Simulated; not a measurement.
# Zn12Tl8, PBE: a self-consistent calculation at fixed positions

Program: an electronic-structure code (development build), plane waves with its own PAW datasets. The cell is a slab in vacuum. It was generated, and needn't be a real material.

## Input

Lengths are in Å, energies in eV and positions fractional. Keys for the starting density, mixing and convergence are left out.

```yaml
crystal:
  lattice:
    - [6.145703, 0.0, 0.0]
    - [-0.108539, -6.014973, 0.0]
    - [0.0, 0.0, 21.243817]
  atoms:
    - { symbol: Zn, position: [0.472562, 0.490627, 0.17643] }
    - { symbol: Zn, position: [0.43698, 0.44759, 0.461686] }
    - { symbol: Zn, position: [0.012646, 0.486101, 0.17546] }
    - { symbol: Zn, position: [0.951205, 0.448873, 0.455416] }
    - { symbol: Zn, position: [0.480038, 0.992351, 0.039583] }
    - { symbol: Zn, position: [0.460781, 0.979886, 0.322395] }
    - { symbol: Zn, position: [0.453352, 0.015916, 0.184123] }
    - { symbol: Zn, position: [0.437435, 0.973958, 0.453327] }
    - { symbol: Zn, position: [0.995527, 0.005533, 0.036611] }
    - { symbol: Zn, position: [0.946257, 0.96197, 0.323079] }
    - { symbol: Zn, position: [0.005947, 0.518279, 0.04001] }
    - { symbol: Zn, position: [0.95357, 0.469796, 0.311728] }
    - { symbol: Tl, position: [0.22282, 0.240096, 0.254782] }
    - { symbol: Tl, position: [0.163433, 0.207852, 0.529722] }
    - { symbol: Tl, position: [0.713934, 0.737953, 0.239734] }
    - { symbol: Tl, position: [0.681446, 0.715046, 0.535326] }
    - { symbol: Tl, position: [0.241241, 0.764136, 0.103148] }
    - { symbol: Tl, position: [0.196702, 0.700008, 0.387822] }
    - { symbol: Tl, position: [0.723345, 0.221115, 0.104352] }
    - { symbol: Tl, position: [0.698486, 0.244677, 0.387021] }
kpoints:
  mp_grid: { grid: [3, 3, 1], shift: [0.5, 0.5, 0.0] }
magnetization:
  spin_polarized: false
scf:
  occupations: { method: fermi_dirac }
  lower_state_search: "off"
hamiltonian:
  pseudopotentials: { kind: paw }
  xc: pbe
basis:
  ecutwfc: 420
```

## Result

- Free energy: -131369.4504 eV per cell, -6568.4725 eV per atom (its zero depends on the PAW datasets)
- Energy extrapolated to zero smearing: -131369.2799 eV per cell
- Valence electrons: 248
- k-points at the start of the run: 5
- Spin: not polarised

Electrons near each atom are the smooth valence density's integral over a sphere (radii in Å: Zn 1.40, Tl 1.40). The spheres may overlap, only waves up to 11 Å⁻¹ are summed, and the values aren't ionic charges.

| Atom | Electrons |
|---|---|
| Zn 1 | 11.33 |
| Zn 2 | 11.34 |
| Zn 3 | 11.25 |
| Zn 4 | 11.43 |
| Zn 5 | 11.27 |
| Zn 6 | 11.33 |
| Zn 7 | 11.41 |
| Zn 8 | 11.26 |
| Zn 9 | 11.12 |
| Zn 10 | 11.26 |
| Zn 11 | 11.09 |
| Zn 12 | 11.42 |
| Tl 13 | 11.59 |
| Tl 14 | 11.34 |
| Tl 15 | 11.53 |
| Tl 16 | 11.23 |
| Tl 17 | 11.66 |
| Tl 18 | 11.57 |
| Tl 19 | 11.52 |
| Tl 20 | 11.62 |

Long-wave Fourier components of the smooth valence density, as its integral over the cell times exp(-iG·r), in electrons:

| h k l | d, Å | Re | Im |
|---|---|---|---|
| 0 0 1 | 21.244 | -23.0 | -135 |
| 0 0 2 | 10.622 | 24.7 | -8.94 |
| 0 0 3 | 7.081 | -14.9 | -35.0 |
| 1 0 0 | 6.145 | 0.47 | -7.95 |
| 0 1 0 | 6.015 | 1.09 | -4.85 |
| 1 0 1 | 5.903 | 5.86 | 1.07 |
| 1 0 -1 | 5.903 | 13.3 | -1.52 |
| 0 1 1 | 5.787 | 10.9 | 5.93 |
| 0 1 -1 | 5.787 | 15.7 | 5.44 |
| 1 0 2 | 5.319 | -0.39 | 1.88 |
| 1 0 -2 | 5.319 | 5.38 | -10.7 |
| 0 0 4 | 5.311 | 17.1 | -16.4 |
| 0 1 2 | 5.234 | 4.52 | 1.51 |
| 0 1 -2 | 5.234 | -0.73 | -6.37 |

This state isn't known to be the ground state.
